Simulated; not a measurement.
# O6Cd2Si2, LDA: a self-consistent calculation at fixed positions

Program: an electronic-structure code (development build), plane waves with its own PAW datasets. The cell is a known structure type with other elements put in, then strained and with its atoms displaced. It was generated, and needn't be a real material.

## Input

Lengths are in Å, energies in eV and positions fractional. Keys for the starting density, mixing and convergence are left out.

```yaml
crystal:
  lattice:
    - [2.770278, 4.349702, -0.150381]
    - [-2.366525, 4.116595, -0.059387]
    - [-0.22341, -2.94032, 4.874686]
  atoms:
    - { symbol: O, position: [0.592192, 0.934293, 0.720357] }
    - { symbol: O, position: [0.202881, 0.661357, 0.772763] }
    - { symbol: O, position: [0.007959, 0.17392, 0.768383] }
    - { symbol: O, position: [0.482598, 0.048388, 0.290288] }
    - { symbol: O, position: [0.766853, 0.435432, 0.309663] }
    - { symbol: O, position: [0.031521, 0.851745, 0.358537] }
    - { symbol: Cd, position: [0.358191, 0.400065, 0.079217] }
    - { symbol: Cd, position: [0.601873, 0.654051, 0.886568] }
    - { symbol: Si, position: [0.139342, 0.139269, 0.485633] }
    - { symbol: Si, position: [0.839672, 0.837975, 0.515367] }
kpoints:
  mp_grid: { grid: [4, 5, 4], shift: [0.0, 0.0, 0.0] }
magnetization:
  spin_polarized: false
scf:
  occupations: { method: fermi_dirac }
  lower_state_search: "off"
hamiltonian:
  pseudopotentials: { kind: paw }
  xc: lda
basis:
  ecutwfc: 420
```

## Result

- Free energy: -20784.0416 eV per cell, -2078.4042 eV per atom (its zero depends on the PAW datasets)
- Energy extrapolated to zero smearing: -20784.0415 eV per cell
- Valence electrons: 84
- k-points at the start of the run: 42
- Spin: not polarised

Electrons near each atom are the smooth valence density's integral over a sphere (radii in Å: O 0.95, Cd 1.40, Si 1.40). The spheres may overlap, only waves up to 11 Å⁻¹ are summed, and the values aren't ionic charges.

| Atom | Electrons |
|---|---|
| O 1 | 5.75 |
| O 2 | 5.82 |
| O 3 | 5.75 |
| O 4 | 5.70 |
| O 5 | 5.80 |
| O 6 | 6.11 |
| Cd 7 | 19.18 |
| Cd 8 | 19.48 |
| Si 9 | 5.55 |
| Si 10 | 6.10 |

Long-wave Fourier components of the smooth valence density, as its integral over the cell times exp(-iG·r), in electrons:

| h k l | d, Å | Re | Im |
|---|---|---|---|
| 0 0 1 | 4.798 | 16.7 | 4.63 |
| 1 0 0 | 4.284 | -17.9 | -1.52 |
| 1 1 -1 | 4.098 | -15.3 | 1.08 |
| 0 1 0 | 4.042 | -11.9 | 6.26 |
| 1 0 -1 | 3.954 | -14.1 | -5.51 |
| 0 1 -1 | 3.627 | -6.71 | -1.91 |
| 1 1 0 | 3.566 | 0.13 | -0.50 |
| 1 1 -2 | 2.803 | -21.9 | 3.01 |
| 1 0 1 | 2.754 | -20.9 | -5.42 |
| 0 1 1 | 2.740 | -29.1 | 1.19 |
| 2 1 -1 | 2.565 | 9.97 | 0.25 |
| 1 -1 0 | 2.559 | 15.9 | 6.04 |
| 1 0 -2 | 2.497 | 9.89 | -5.90 |
| 0 0 2 | 2.399 | -8.85 | 10.3 |

This state isn't known to be the ground state.
